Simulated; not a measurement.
# Dy4Os8, r2SCAN: a self-consistent calculation at fixed positions

Program: an electronic-structure code (development build), plane waves with its own PAW datasets. The cell is a known structure type with other elements put in, then strained and with its atoms displaced. It was generated, and needn't be a real material.

## Input

Lengths are in Å, energies in eV and positions fractional. Keys for the starting density, mixing and convergence are left out.

```yaml
crystal:
  lattice:
    - [5.403034, 0.037761, 0.086141]
    - [-2.668815, 4.830146, -0.064995]
    - [0.140697, -0.041351, 8.974812]
  atoms:
    - { symbol: Dy, position: [0.342343, 0.6514, 0.045936] }
    - { symbol: Dy, position: [0.668654, 0.342965, 0.555025] }
    - { symbol: Dy, position: [0.319684, 0.660605, 0.450706] }
    - { symbol: Dy, position: [0.70363, 0.352561, 0.930415] }
    - { symbol: Os, position: [0.81886, 0.696942, 0.22879] }
    - { symbol: Os, position: [0.157422, 0.811882, 0.763596] }
    - { symbol: Os, position: [0.344585, 0.158507, 0.247116] }
    - { symbol: Os, position: [0.160717, 0.305516, 0.752747] }
    - { symbol: Os, position: [0.810504, 0.138057, 0.23235] }
    - { symbol: Os, position: [0.711862, 0.851369, 0.754357] }
    - { symbol: Os, position: [0.019767, 0.015085, 0.986045] }
    - { symbol: Os, position: [0.985873, 0.007282, 0.490658] }
kpoints:
  mp_grid: { grid: [4, 4, 2], shift: [0.0, 0.5, 0.0] }
magnetization:
  spin_polarized: false
scf:
  occupations: { method: fermi_dirac }
  lower_state_search: standard
hamiltonian:
  pseudopotentials: { kind: paw }
  xc: r2scan
basis:
  ecutwfc: 500
```

## Result

- Free energy: -133635.5330 eV per cell, -11136.2944 eV per atom (its zero depends on the PAW datasets)
- Energy extrapolated to zero smearing: -133634.9178 eV per cell
- Valence electrons: 208
- k-points at the start of the run: 16
- Spin: not polarised

Electrons near each atom are the smooth valence density's integral over a sphere (radii in Å: Dy 1.40, Os 1.40). The spheres may overlap, only waves up to 11 Å⁻¹ are summed, and the values aren't ionic charges.

| Atom | Electrons |
|---|---|
| Dy 1 | 17.90 |
| Dy 2 | 17.84 |
| Dy 3 | 17.83 |
| Dy 4 | 17.92 |
| Os 5 | 14.86 |
| Os 6 | 14.93 |
| Os 7 | 14.77 |
| Os 8 | 14.95 |
| Os 9 | 14.90 |
| Os 10 | 14.98 |
| Os 11 | 15.06 |
| Os 12 | 14.77 |

Long-wave Fourier components of the smooth valence density, as its integral over the cell times exp(-iG·r), in electrons:

| h k l | d, Å | Re | Im |
|---|---|---|---|
| 0 0 1 | 8.971 | 5.29 | 3.84 |
| 0 1 0 | 4.848 | 7.52 | 0.32 |
| 1 0 0 | 4.747 | 10.4 | 4.70 |
| 1 -1 0 | 4.691 | 10.3 | 2.62 |
| 0 0 2 | 4.486 | -0.04 | 2.99 |
| 0 1 -1 | 4.282 | -0.25 | 5.50 |
| 0 1 1 | 4.249 | -0.35 | -2.89 |
| 1 0 1 | 4.236 | 4.48 | 8.61 |
| 1 -1 1 | 4.213 | 1.91 | -0.62 |
| 1 0 -1 | 4.156 | 1.04 | -6.72 |
| 1 -1 -1 | 4.103 | 0.64 | 1.76 |
| 0 1 -2 | 3.308 | -17.8 | -1.20 |
| 1 0 2 | 3.299 | -5.14 | -0.76 |
| 1 -1 2 | 3.295 | -12.0 | 2.20 |

This state isn't known to be the ground state.
